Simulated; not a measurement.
# Mg2W2, a composed functional: a self-consistent calculation at fixed positions

Program: an electronic-structure code (development build), plane waves with its own PAW datasets. The cell is a crystal's, with a point defect. It was generated, and needn't be a real material.

## Input

Lengths are in Å, energies in eV and positions fractional. Keys for the starting density, mixing and convergence are left out.

```yaml
crystal:
  lattice:
    - [4.823909, -0.02623, -0.105916]
    - [-0.031722, 5.751948, -0.048535]
    - [-0.082135, -0.042348, 5.025074]
  atoms:
    - { symbol: Mg, position: [0.954208, 0.108955, 0.252318] }
    - { symbol: W, position: [0.056299, 0.801266, 0.811233] }
    - { symbol: W, position: [0.558415, 0.695139, 0.252679] }
    - { symbol: Mg, position: [0.476723, 0.32292, 0.835374] }
kpoints:
  mp_grid: { grid: [4, 3, 4], shift: [0.0, 0.5, 0.5] }
magnetization:
  spin_polarized: false
scf:
  occupations: { method: fermi_dirac }
  lower_state_search: "off"
hamiltonian:
  pseudopotentials: { kind: paw }
  xc: { exchange: rpw86, correlation: lyp }
basis:
  ecutwfc: 420
```

## Result

- Free energy: -24751.5790 eV per cell, -6187.8948 eV per atom (its zero depends on the PAW datasets)
- Energy extrapolated to zero smearing: -24751.4666 eV per cell
- Valence electrons: 48
- k-points at the start of the run: 24
- Spin: not polarised

Electrons near each atom are the smooth valence density's integral over a sphere (radii in Å: Mg 1.40, W 1.40). The spheres may overlap, only waves up to 11 Å⁻¹ are summed, and the values aren't ionic charges.

| Atom | Electrons |
|---|---|
| Mg 1 | 8.79 |
| W 2 | 11.82 |
| W 3 | 11.82 |
| Mg 4 | 8.71 |

Long-wave Fourier components of the smooth valence density, as its integral over the cell times exp(-iG·r), in electrons:

| h k l | d, Å | Re | Im |
|---|---|---|---|
| 0 1 0 | 5.751 | 2.71 | 8.37 |
| 0 0 1 | 5.021 | 8.28 | -2.02 |
| 1 0 0 | 4.821 | -0.19 | 1.31 |
| 0 1 -1 | 3.815 | -2.41 | 2.92 |
| 0 1 1 | 3.751 | 0.93 | -3.67 |
| 1 -1 0 | 3.716 | 14.4 | -2.13 |
| 1 1 0 | 3.674 | 14.8 | 2.42 |
| 1 0 -1 | 3.547 | -9.80 | -3.50 |
| 1 0 1 | 3.413 | 7.88 | -0.33 |
| 1 1 -1 | 3.024 | 23.8 | 6.01 |
| 1 -1 -1 | 3.014 | -21.0 | -0.42 |
| 1 -1 1 | 2.961 | 24.5 | -11.1 |
| 1 1 1 | 2.910 | -17.5 | 5.10 |
| 0 2 0 | 2.876 | -13.3 | -1.48 |

This state isn't known to be the ground state.
